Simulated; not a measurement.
# PdCoO2, PBE with spin-orbit coupling: a self-consistent calculation at fixed positions

Program: an electronic-structure code (development build), plane waves with its own PAW datasets. The cell is strained, with displaced atoms. It was generated, and needn't be a real material.

## Input

Lengths are in Å, energies in eV and positions fractional. Keys for the starting density, mixing and convergence are left out.

```yaml
crystal:
  lattice:
    - [1.335402, 2.449571, -0.059532]
    - [-1.433301, 2.506093, -0.032751]
    - [-0.023471, -1.763503, 6.027895]
  atoms:
    - { symbol: Pd, position: [0.980566, 0.013637, 0.015891], spin: 1, spin_axis: [-0.00374, -0.28079, 0.95976] }
    - { symbol: Co, position: [0.507676, 0.445356, 0.501989], spin: 3, spin_axis: [-0.00374, -0.28079, 0.95976] }
    - { symbol: O, position: [0.026928, 0.19353, 0.358209] }
    - { symbol: O, position: [0.91772, 0.929589, 0.664561] }
kpoints:
  mp_grid: { grid: [8, 7, 3], shift: [0.5, 0.5, 0.5] }
magnetization:
  noncollinear: true
  spin_orbit: true
scf:
  occupations: { method: fermi_dirac }
hamiltonian:
  pseudopotentials: { kind: paw_fr }
  xc: pbe
basis:
  ecutwfc: 420
```

## Result

- Free energy: -13233.0178 eV per cell, -3308.2544 eV per atom (its zero depends on the PAW datasets)
- Energy extrapolated to zero smearing: -13232.9714 eV per cell
- Valence electrons: 47
- k-points at the start of the run: 168
- Spin: spinor wavefunctions, with every site's spin moment under 0.01 μB

Electrons near each atom are the smooth valence density's integral over a sphere (radii in Å: Pd 1.40, Co 1.39, O 0.95). The spheres may overlap, only waves up to 11 Å⁻¹ are summed, and the values aren't ionic charges.

| Atom | Electrons |
|---|---|
| Pd 1 | 17.27 |
| Co 2 | 19.00 |
| O 3 | 5.87 |
| O 4 | 5.76 |

Long-wave Fourier components of the smooth valence density, as its integral over the cell times exp(-iG·r), in electrons:

| h k l | d, Å | Re | Im |
|---|---|---|---|
| 0 0 1 | 5.993 | -5.93 | -0.93 |
| 0 0 2 | 2.997 | 20.9 | -2.21 |
| 1 1 -1 | 2.465 | 2.88 | -2.65 |
| 0 1 0 | 2.435 | 3.74 | -6.47 |
| 0 1 -1 | 2.372 | 20.9 | 3.42 |
| 1 1 0 | 2.364 | 22.3 | 2.88 |
| 1 0 0 | 2.343 | 4.89 | 2.81 |
| 1 0 -1 | 2.316 | 17.7 | 1.15 |
| 1 1 -2 | 2.204 | 11.3 | 5.75 |
| 0 1 1 | 2.156 | 11.8 | 4.71 |
| 1 0 1 | 2.069 | 12.5 | -0.98 |
| 0 1 -2 | 2.030 | -7.02 | -1.26 |
| 1 0 -2 | 2.014 | -6.16 | 1.39 |
| 1 1 1 | 2.004 | -7.44 | -1.51 |

This state isn't known to be the ground state.
